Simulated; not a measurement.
# Sb2Co2F4O4, r2SCAN: a self-consistent calculation at fixed positions

Program: an electronic-structure code (development build), plane waves with its own PAW datasets. The cell is a known structure type with other elements put in, at an estimated volume. It was generated, and needn't be a real material.

## Input

Lengths are in Å, energies in eV and positions fractional. Keys for the starting density, mixing and convergence are left out.

```yaml
crystal:
  lattice:
    - [0.0, 4.994148, 0.0]
    - [5.996853, -2.497074, 0.0]
    - [1.32993, 0.0, -5.375225]
  atoms:
    - { symbol: Sb, position: [0.18497, 0.0, 0.75] }
    - { symbol: Sb, position: [0.81503, 0.0, 0.25] }
    - { symbol: Co, position: [0.5, 0.5, 0.0] }
    - { symbol: Co, position: [0.0, 0.5, 0.5] }
    - { symbol: F, position: [0.7438, 0.3928, 0.8171] }
    - { symbol: F, position: [0.351, 0.6072, 0.6829] }
    - { symbol: F, position: [0.2562, 0.6072, 0.1829] }
    - { symbol: F, position: [0.649, 0.3928, 0.3171] }
    - { symbol: O, position: [0.1858, 0.1958, 0.0325] }
    - { symbol: O, position: [0.99, 0.8042, 0.4675] }
    - { symbol: O, position: [0.8142, 0.8042, 0.9675] }
    - { symbol: O, position: [0.01, 0.1958, 0.5325] }
kpoints:
  mp_grid: { grid: [4, 3, 4], shift: [0.0, 0.0, 0.0] }
magnetization:
  spin_polarized: false
scf:
  occupations: { method: tetrahedron }
  lower_state_search: "off"
hamiltonian:
  pseudopotentials: { kind: paw }
  xc: r2scan
basis:
  ecutwfc: 500
```

## Result

- Free energy: -28772.2998 eV per cell, -2397.6917 eV per atom (its zero depends on the PAW datasets)
- Valence electrons: 116
- k-points at the start of the run: 26
- Spin: not polarised

Electrons near each atom are the smooth valence density's integral over a sphere (radii in Å: Sb 1.40, Co 1.39, F 0.96, O 0.95). The spheres may overlap, only waves up to 11 Å⁻¹ are summed, and the values aren't ionic charges.

| Atom | Electrons |
|---|---|
| Sb 1 | 13.16 |
| Sb 2 | 13.16 |
| Co 3 | 16.82 |
| Co 4 | 16.82 |
| F 5 | 6.69 |
| F 6 | 6.69 |
| F 7 | 6.69 |
| F 8 | 6.69 |
| O 9 | 5.73 |
| O 10 | 5.73 |
| O 11 | 5.73 |
| O 12 | 5.73 |

Long-wave Fourier components of the smooth valence density, as its integral over the cell times exp(-iG·r), in electrons:

| h k l | d, Å | Re | Im |
|---|---|---|---|
| 0 1 0 | 5.821 | -18.7 | 0.00 |
| 1 0 0 | 4.590 | 15.8 | 0.00 |
| 1 -1 0 | 4.590 | 15.8 | 0.00 |
| 1 0 1 | 3.666 | -15.5 | 0.00 |
| 1 -1 -1 | 3.666 | 15.5 | 0.00 |
| 1 0 -1 | 3.338 | -42.5 | 0.00 |
| 1 -1 1 | 3.338 | 42.5 | 0.00 |
| 1 1 0 | 3.064 | 20.4 | 0.00 |
| 1 -2 0 | 3.064 | 20.4 | 0.00 |
| 0 2 0 | 2.911 | 32.5 | 0.00 |
| 1 1 1 | 2.910 | 35.3 | 0.00 |
| 1 -2 -1 | 2.910 | -35.3 | 0.00 |
| 0 1 2 | 2.699 | -20.5 | 0.00 |
| 0 0 2 | 2.688 | 8.89 | 0.00 |

This state isn't known to be the ground state.
